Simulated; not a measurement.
# F6BaTl2Mo, PBE: a self-consistent calculation at fixed positions

Program: an electronic-structure code (development build), plane waves with its own PAW datasets. The cell is a known structure type with other elements put in, then strained and with its atoms displaced. It was generated, and needn't be a real material.

## Input

Lengths are in Å, energies in eV and positions fractional. Keys for the starting density, mixing and convergence are left out.

```yaml
crystal:
  lattice:
    - [-0.019453, 4.559484, 4.567661]
    - [4.539493, 0.016552, 4.531656]
    - [4.539576, 4.523562, 0.016469]
  atoms:
    - { symbol: F, position: [0.772695, 0.231371, 0.209569] }
    - { symbol: F, position: [0.227175, 0.780592, 0.224075] }
    - { symbol: F, position: [0.2269, 0.76851, 0.777949] }
    - { symbol: F, position: [0.791502, 0.224127, 0.764406] }
    - { symbol: F, position: [0.216301, 0.249925, 0.753573] }
    - { symbol: F, position: [0.76859, 0.761605, 0.227099] }
    - { symbol: Ba, position: [0.52534, 0.526084, 0.481577] }
    - { symbol: Tl, position: [0.252397, 0.257153, 0.248521] }
    - { symbol: Tl, position: [0.766031, 0.741687, 0.755082] }
    - { symbol: Mo, position: [0.001682, 0.985511, 0.005226] }
kpoints:
  mp_grid: { grid: [4, 4, 4], shift: [0.0, 0.5, 0.0] }
magnetization:
  spin_polarized: false
scf:
  occupations: { method: fermi_dirac }
  lower_state_search: "off"
hamiltonian:
  pseudopotentials: { kind: paw }
  xc: pbe
basis:
  ecutwfc: 420
```

## Result

- Free energy: -38648.1574 eV per cell, -3864.8157 eV per atom (its zero depends on the PAW datasets)
- Energy extrapolated to zero smearing: -38647.9408 eV per cell
- Valence electrons: 92
- k-points at the start of the run: 32
- Spin: not polarised

Electrons near each atom are the smooth valence density's integral over a sphere (radii in Å: F 0.96, Ba 1.40, Tl 1.40, Mo 1.40). The spheres may overlap, only waves up to 11 Å⁻¹ are summed, and the values aren't ionic charges.

| Atom | Electrons |
|---|---|
| F 1 | 6.70 |
| F 2 | 6.72 |
| F 3 | 6.72 |
| F 4 | 6.72 |
| F 5 | 6.67 |
| F 6 | 6.76 |
| Ba 7 | 7.53 |
| Tl 8 | 11.12 |
| Tl 9 | 11.12 |
| Mo 10 | 12.82 |

Long-wave Fourier components of the smooth valence density, as its integral over the cell times exp(-iG·r), in electrons:

| h k l | d, Å | Re | Im |
|---|---|---|---|
| 1 0 0 | 5.279 | 12.0 | 0.81 |
| 1 1 1 | 5.249 | 10.2 | 2.00 |
| 0 0 1 | 5.223 | 10.4 | -0.88 |
| 0 1 0 | 5.223 | 7.77 | 2.00 |
| 0 1 1 | 4.549 | 10.7 | 0.56 |
| 1 1 0 | 4.541 | 9.94 | -1.08 |
| 1 0 1 | 4.533 | 10.7 | 2.75 |
| 2 1 1 | 3.227 | 16.4 | -2.71 |
| 1 0 -1 | 3.221 | 16.4 | -2.09 |
| 1 -1 0 | 3.218 | 16.5 | -0.31 |
| 1 2 1 | 3.207 | 15.7 | -2.63 |
| 1 1 2 | 3.204 | 16.7 | -0.68 |
| 0 1 -1 | 3.190 | 15.7 | 1.37 |
| 2 1 0 | 2.751 | 4.28 | 1.42 |

This state isn't known to be the ground state.
